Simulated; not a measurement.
# RbBr5H, r2SCAN: a self-consistent calculation at fixed positions

Program: an electronic-structure code (development build), plane waves with its own PAW datasets. The system is an isolated atom, molecule or cluster in a periodic box.

## Input

Lengths are in Å, energies in eV and positions fractional. Keys for the starting density, mixing and convergence are left out.

```yaml
crystal:
  lattice:
    - [15.746917, 0.0, 0.0]
    - [0.0, 15.539176, 0.0]
    - [0.0, 0.0, 15.688481]
  atoms:
    - { symbol: Rb, position: [0.501878249, 0.514975378, 0.504344946] }
    - { symbol: Br, position: [0.635216817, 0.467187742, 0.62050511] }
    - { symbol: Br, position: [0.426555823, 0.630340103, 0.633858091] }
    - { symbol: Br, position: [0.364783183, 0.562168847, 0.375999265] }
    - { symbol: Br, position: [0.581237683, 0.391600582, 0.366141909] }
    - { symbol: Br, position: [0.395737958, 0.369659897, 0.562122241] }
    - { symbol: H, position: [0.588742614, 0.615728899, 0.455881105] }
kpoints:
  mp_grid: { grid: [1, 1, 1], shift: [0.0, 0.0, 0.0] }
magnetization:
  spin_polarized: false
scf:
  occupations: { method: fermi_dirac }
  lower_state_search: "off"
hamiltonian:
  pseudopotentials: { kind: paw }
  xc: r2scan
basis:
  ecutwfc: 500
```

## Result

- Free energy: -17252.3500 eV per cell, -2464.6214 eV per atom (its zero depends on the PAW datasets)
- Energy extrapolated to zero smearing: -17251.9321 eV per cell
- Valence electrons: 45
- k-points at the start of the run: 1
- Spin: not polarised

Electrons near each atom are the smooth valence density's integral over a sphere (radii in Å: Rb 1.40, Br 1.40, H 0.66). The spheres may overlap, only waves up to 11 Å⁻¹ are summed, and the values aren't ionic charges.

| Atom | Electrons |
|---|---|
| Rb 1 | 7.56 |
| Br 2 | 5.84 |
| Br 3 | 5.83 |
| Br 4 | 5.82 |
| Br 5 | 5.81 |
| Br 6 | 5.81 |
| H 7 | 0.42 |

Long-wave Fourier components of the smooth valence density, as its integral over the cell times exp(-iG·r), in electrons:

| h k l | d, Å | Re | Im |
|---|---|---|---|
| 1 0 0 | 15.747 | -35.7 | -3.27 |
| 0 0 1 | 15.688 | -34.6 | 2.47 |
| 0 1 0 | 15.539 | -36.7 | -1.68 |
| 1 0 1 | 11.114 | 27.1 | 0.84 |
| 1 0 -1 | 11.114 | 28.5 | 4.95 |
| 1 1 0 | 11.061 | 32.9 | 2.62 |
| 1 -1 0 | 11.061 | 25.2 | 0.44 |
| 0 1 1 | 11.040 | 26.4 | 0.41 |
| 0 1 -1 | 11.040 | 30.4 | 3.31 |
| 1 1 1 | 9.040 | -20.2 | -3.04 |
| 1 1 -1 | 9.040 | -29.1 | -2.34 |
| 1 -1 1 | 9.040 | -21.6 | 2.46 |
| 1 -1 -1 | 9.040 | -20.5 | -2.89 |
| 2 0 0 | 7.873 | 15.1 | 4.67 |

This state isn't known to be the ground state.
